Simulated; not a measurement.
# BrGdO4Bi2, r2SCAN: a self-consistent calculation at fixed positions

Program: an electronic-structure code (development build), plane waves with its own PAW datasets. The cell is a known structure type with other elements put in, then strained and with its atoms displaced. It was generated, and needn't be a real material.

## Input

Lengths are in Å, energies in eV and positions fractional. Keys for the starting density, mixing and convergence are left out.

```yaml
crystal:
  lattice:
    - [3.673284, -0.025874, 0.120108]
    - [-0.025874, 4.007063, -0.034003]
    - [0.283937, -0.080384, 9.215363]
  atoms:
    - { symbol: Br, position: [0.97798, 0.011669, 0.488788] }
    - { symbol: Gd, position: [0.026579, 0.988411, 0.993532] }
    - { symbol: O, position: [0.57435, 0.978779, 0.864865] }
    - { symbol: O, position: [0.99993, 0.512236, 0.876277] }
    - { symbol: O, position: [0.472302, 0.990469, 0.138326] }
    - { symbol: O, position: [0.986616, 0.491977, 0.15573] }
    - { symbol: Bi, position: [0.472543, 0.50403, 0.738373] }
    - { symbol: Bi, position: [0.52426, 0.545141, 0.259614] }
kpoints:
  mp_grid: { grid: [5, 5, 2], shift: [0.0, 0.5, 0.0] }
magnetization:
  spin_polarized: false
scf:
  occupations: { method: fermi_dirac }
  lower_state_search: standard
hamiltonian:
  pseudopotentials: { kind: paw }
  xc: r2scan
basis:
  ecutwfc: 500
```

## Result

- Free energy: -39231.4300 eV per cell, -4903.9288 eV per atom (its zero depends on the PAW datasets)
- Energy extrapolated to zero smearing: -39231.3621 eV per cell
- Valence electrons: 79
- k-points at the start of the run: 26
- Spin: not polarised

Electrons near each atom are the smooth valence density's integral over a sphere (radii in Å: Br 1.40, Gd 1.40, O 0.95, Bi 1.40). The spheres may overlap, only waves up to 11 Å⁻¹ are summed, and the values aren't ionic charges.

| Atom | Electrons |
|---|---|
| Br 1 | 6.10 |
| Gd 2 | 16.15 |
| O 3 | 5.76 |
| O 4 | 5.78 |
| O 5 | 5.77 |
| O 6 | 5.85 |
| Bi 7 | 12.70 |
| Bi 8 | 13.02 |

Long-wave Fourier components of the smooth valence density, as its integral over the cell times exp(-iG·r), in electrons:

| h k l | d, Å | Re | Im |
|---|---|---|---|
| 0 0 1 | 9.200 | 23.6 | -0.69 |
| 0 0 2 | 4.600 | -6.46 | 1.97 |
| 0 1 0 | 4.006 | -2.37 | 4.78 |
| 0 1 -1 | 3.696 | 8.23 | 1.32 |
| 1 0 0 | 3.668 | -1.95 | 0.14 |
| 0 1 1 | 3.651 | 11.3 | 2.25 |
| 1 0 1 | 3.484 | 10.4 | -1.23 |
| 1 0 -1 | 3.335 | 8.51 | -1.28 |
| 0 0 3 | 3.067 | -4.53 | 3.38 |
| 0 1 -2 | 3.046 | 30.5 | -2.96 |
| 0 1 2 | 2.997 | 27.7 | -0.71 |
| 1 0 2 | 2.961 | 25.2 | 0.63 |
| 1 0 -2 | 2.783 | 28.4 | -3.37 |
| 1 -1 0 | 2.723 | 9.25 | 1.98 |

This state isn't known to be the ground state.
